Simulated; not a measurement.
# Co2La2Ge2, r2SCAN: a self-consistent calculation at fixed positions

Program: an electronic-structure code (development build), plane waves with its own PAW datasets. The cell is disordered. It was generated, and needn't be a real material.

## Input

Lengths are in Å, energies in eV and positions fractional. Keys for the starting density, mixing and convergence are left out.

```yaml
crystal:
  lattice:
    - [4.798668, -0.551533, -0.300797]
    - [0.498404, 5.678526, 0.082364]
    - [-0.530748, 0.007398, 5.041]
  atoms:
    - { symbol: Co, position: [0.289186, 0.007078, 0.666063] }
    - { symbol: Co, position: [0.540044, 0.644298, 0.816012] }
    - { symbol: La, position: [0.476789, 0.257437, 0.202651] }
    - { symbol: La, position: [0.077112, 0.751692, 0.15638] }
    - { symbol: Ge, position: [0.761166, 0.230416, 0.752078] }
    - { symbol: Ge, position: [0.144943, 0.414153, 0.595757] }
kpoints:
  mp_grid: { grid: [4, 3, 4], shift: [0.0, 0.5, 0.5] }
magnetization:
  spin_polarized: false
scf:
  occupations: { method: fermi_dirac }
  lower_state_search: "off"
hamiltonian:
  pseudopotentials: { kind: paw }
  xc: r2scan
basis:
  ecutwfc: 500
```

## Result

- Free energy: -31397.0880 eV per cell, -5232.8480 eV per atom (its zero depends on the PAW datasets)
- Energy extrapolated to zero smearing: -31396.9957 eV per cell
- Valence electrons: 84
- k-points at the start of the run: 24
- Spin: not polarised

Electrons near each atom are the smooth valence density's integral over a sphere (radii in Å: Co 1.39, La 1.40, Ge 1.40). The spheres may overlap, only waves up to 11 Å⁻¹ are summed, and the values aren't ionic charges.

| Atom | Electrons |
|---|---|
| Co 1 | 16.58 |
| Co 2 | 16.51 |
| La 3 | 8.32 |
| La 4 | 8.24 |
| Ge 5 | 13.08 |
| Ge 6 | 13.20 |

Long-wave Fourier components of the smooth valence density, as the integral over the cell of the density times exp(-iG·r), in electrons:

| h k l | d, Å | Re | Im |
|---|---|---|---|
| 0 1 0 | 5.699 | -3.52 | -7.18 |
| 0 0 1 | 4.999 | -5.06 | 32.8 |
| 1 0 0 | 4.771 | -10.9 | -12.7 |
| 1 0 -1 | 3.778 | -7.81 | 23.5 |
| 0 1 1 | 3.762 | 0.86 | 11.2 |
| 0 1 -1 | 3.754 | -6.60 | 10.2 |
| 1 -1 0 | 3.708 | -5.18 | -2.47 |
| 1 1 0 | 3.611 | 4.28 | -11.5 |
| 1 0 1 | 3.197 | -7.66 | 3.94 |
| 1 -1 -1 | 3.183 | 16.6 | 0.54 |
| 1 1 -1 | 3.116 | -13.1 | -3.29 |
| 0 2 0 | 2.849 | -2.66 | -6.69 |
| 1 -1 1 | 2.808 | -4.11 | -3.71 |
| 1 1 1 | 2.768 | 35.3 | 6.01 |

This state isn't known to be the ground state. Spin polarisation was switched off, and a magnetic state may lie much lower.
